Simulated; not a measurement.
# Tm2Fe2O6, a composed functional: a self-consistent calculation at fixed positions

Program: an electronic-structure code (development build), plane waves with its own PAW datasets. The cell is a known structure type with other elements put in, at an estimated volume. It was generated, and needn't be a real material.

## Input

Lengths are in Å, energies in eV and positions fractional. Keys for the starting density, mixing and convergence are left out.

```yaml
crystal:
  lattice:
    - [2.67381834, 4.6311879, 0.0]
    - [-2.67381834, 4.6311879, 0.0]
    - [0.0, -3.08745594, 4.78026271]
  atoms:
    - { symbol: Tm, position: [0.2105, 0.2105, 0.6315] }
    - { symbol: Tm, position: [0.7105, 0.7105, 0.1315] }
    - { symbol: Fe, position: [0.0, 0.0, 0.0] }
    - { symbol: Fe, position: [0.5, 0.5, 0.5] }
    - { symbol: O, position: [0.1205, 0.3997, 0.3135] }
    - { symbol: O, position: [0.7933, 0.1205, 0.3135] }
    - { symbol: O, position: [0.3997, 0.7933, 0.3135] }
    - { symbol: O, position: [0.2933, 0.8997, 0.8135] }
    - { symbol: O, position: [0.8997, 0.6205, 0.8135] }
    - { symbol: O, position: [0.6205, 0.2933, 0.8135] }
kpoints:
  mp_grid: { grid: [4, 4, 4], shift: [0.0, 0.0, 0.5] }
magnetization:
  spin_polarized: false
scf:
  occupations: { method: methfessel_paxton, width: 0.0602 }
  lower_state_search: "off"
hamiltonian:
  pseudopotentials: { kind: paw }
  xc: { exchange: { rpw86: 0.11, pbe: 0.89 }, correlation: lda }
basis:
  ecutwfc: 420
```

## Result

- Free energy: -38480.4103 eV per cell, -3848.0410 eV per atom (its zero depends on the PAW datasets)
- Energy extrapolated to zero smearing: -38480.4130 eV per cell
- Valence electrons: 114
- k-points at the start of the run: 10
- Spin: not polarised

Electrons near each atom are the smooth valence density's integral over a sphere (radii in Å: Tm 1.40, Fe 1.40, O 0.95). The spheres may overlap, only waves up to 11 Å⁻¹ are summed, and the values aren't ionic charges.

| Atom | Electrons |
|---|---|
| Tm 1 | 21.31 |
| Tm 2 | 21.31 |
| Fe 3 | 15.71 |
| Fe 4 | 15.71 |
| O 5 | 5.71 |
| O 6 | 5.71 |
| O 7 | 5.71 |
| O 8 | 5.71 |
| O 9 | 5.71 |
| O 10 | 5.71 |

Long-wave Fourier components of the smooth valence density, as its integral over the cell times exp(-iG·r), in electrons:

| h k l | d, Å | Re | Im |
|---|---|---|---|
| 1 1 0 | 3.890 | -3.69 | -20.0 |
| 0 1 -1 | 3.890 | -3.69 | 20.0 |
| 1 0 -1 | 3.890 | -3.69 | 20.0 |
| 1 1 -2 | 2.835 | 35.4 | -25.1 |
| 0 1 1 | 2.835 | 35.4 | 25.1 |
| 1 0 1 | 2.835 | 35.4 | 25.1 |
| 1 2 -1 | 2.674 | 38.6 | 0.00 |
| 2 1 -1 | 2.674 | 38.6 | 0.00 |
| 1 -1 0 | 2.674 | 38.6 | 0.00 |
| 0 0 2 | 2.390 | 1.65 | -10.8 |
| 1 2 0 | 2.334 | 16.9 | -7.13 |
| 2 1 0 | 2.334 | -16.9 | 7.13 |
| 1 2 -2 | 2.334 | -16.9 | -7.13 |
| 2 1 -2 | 2.334 | 16.9 | 7.13 |

This state isn't known to be the ground state.
